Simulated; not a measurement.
# O2LiCr, r2SCANh: a self-consistent calculation at fixed positions

Program: an electronic-structure code (development build), plane waves with its own PAW datasets. The cell matches entry 1532839 of the Crystallography Open Database, at 1.003 times its volume per atom.

## Input

Lengths are in Å, energies in eV and positions fractional. Keys for the starting density, mixing and convergence are left out.

```yaml
crystal:
  lattice:
    - [2.904149, 0.0, 0.0]
    - [-1.452074, 2.515067, 0.0]
    - [0.0, -1.676708, 4.815591]
  atoms:
    - { symbol: O, position: [0.2416, 0.4832, 0.7248] }
    - { symbol: O, position: [0.7584, 0.5168, 0.2752] }
    - { symbol: Li, position: [0.0, 0.0, 0.0] }
    - { symbol: Cr, position: [0.5, 0.0, 0.5], spin: 3.0 }
kpoints:
  mp_grid: { grid: [4, 5, 2], shift: [0, 0, 0] }
magnetization:
  spin_polarized: true
scf:
  occupations: { method: fermi_dirac, width: 0.0969 }
hamiltonian:
  pseudopotentials: { kind: paw }
  xc: r2scanh
basis:
  ecutwfc: 500
```

## Result

The hybrid ran on the mesh above. Its free energy and density were then corrected to a 7×7×4 mesh, by adding the change that an r2SCAN run showed between the two meshes.

- Free energy: -4728.6092 eV per cell, -1182.1523 eV per atom (its zero depends on the PAW datasets)
- Valence electrons: 29
- Spin: collinear
- Total spin moment of the cell: about 3.0 μB

Electrons near each atom are the smooth valence density's integral over a sphere (radii in Å: O 0.95, Li 1.40, Cr 1.40). The spheres may overlap, only waves up to 11 Å⁻¹ are summed, and the values aren't ionic charges. The spin moments are the program's own, from other spheres that don't overlap.

| Atom | Electrons | Spin moment, μB |
|---|---|---|
| O 1 | 5.81 | 0.04 |
| O 2 | 5.81 | 0.04 |
| Li 3 | 3.28 | 0.00 |
| Cr 4 | 14.14 | 2.46 |

Long-wave Fourier components of the smooth valence density, as its integral over the cell times exp(-iG·r), in electrons:

| h k l | d, Å | Re | Im |
|---|---|---|---|
| 0 0 1 | 4.816 | -10.9 | 0.00 |
| 0 1 -1 | 2.478 | -6.00 | 0.00 |
| 1 0 0 | 2.478 | -6.00 | 0.00 |
| 1 -1 0 | 2.478 | -6.00 | 0.00 |
| 0 0 2 | 2.408 | 2.36 | 0.00 |
| 1 0 -1 | 2.375 | 1.99 | 0.00 |
| 1 -1 1 | 2.375 | 1.99 | 0.00 |
| 0 1 0 | 2.375 | 1.99 | 0.00 |
| 1 -1 -1 | 2.064 | 14.6 | 0.00 |
| 0 1 -2 | 2.064 | 14.6 | 0.00 |
| 1 0 1 | 2.064 | 14.6 | 0.00 |
| 1 0 -2 | 1.897 | -3.34 | 0.00 |
| 1 -1 2 | 1.897 | -3.34 | 0.00 |
| 0 1 1 | 1.897 | -3.34 | 0.00 |

This state isn't known to be the ground state. A hybrid can settle in a wrong state on a partly filled d or f shell, so these values are doubtful.
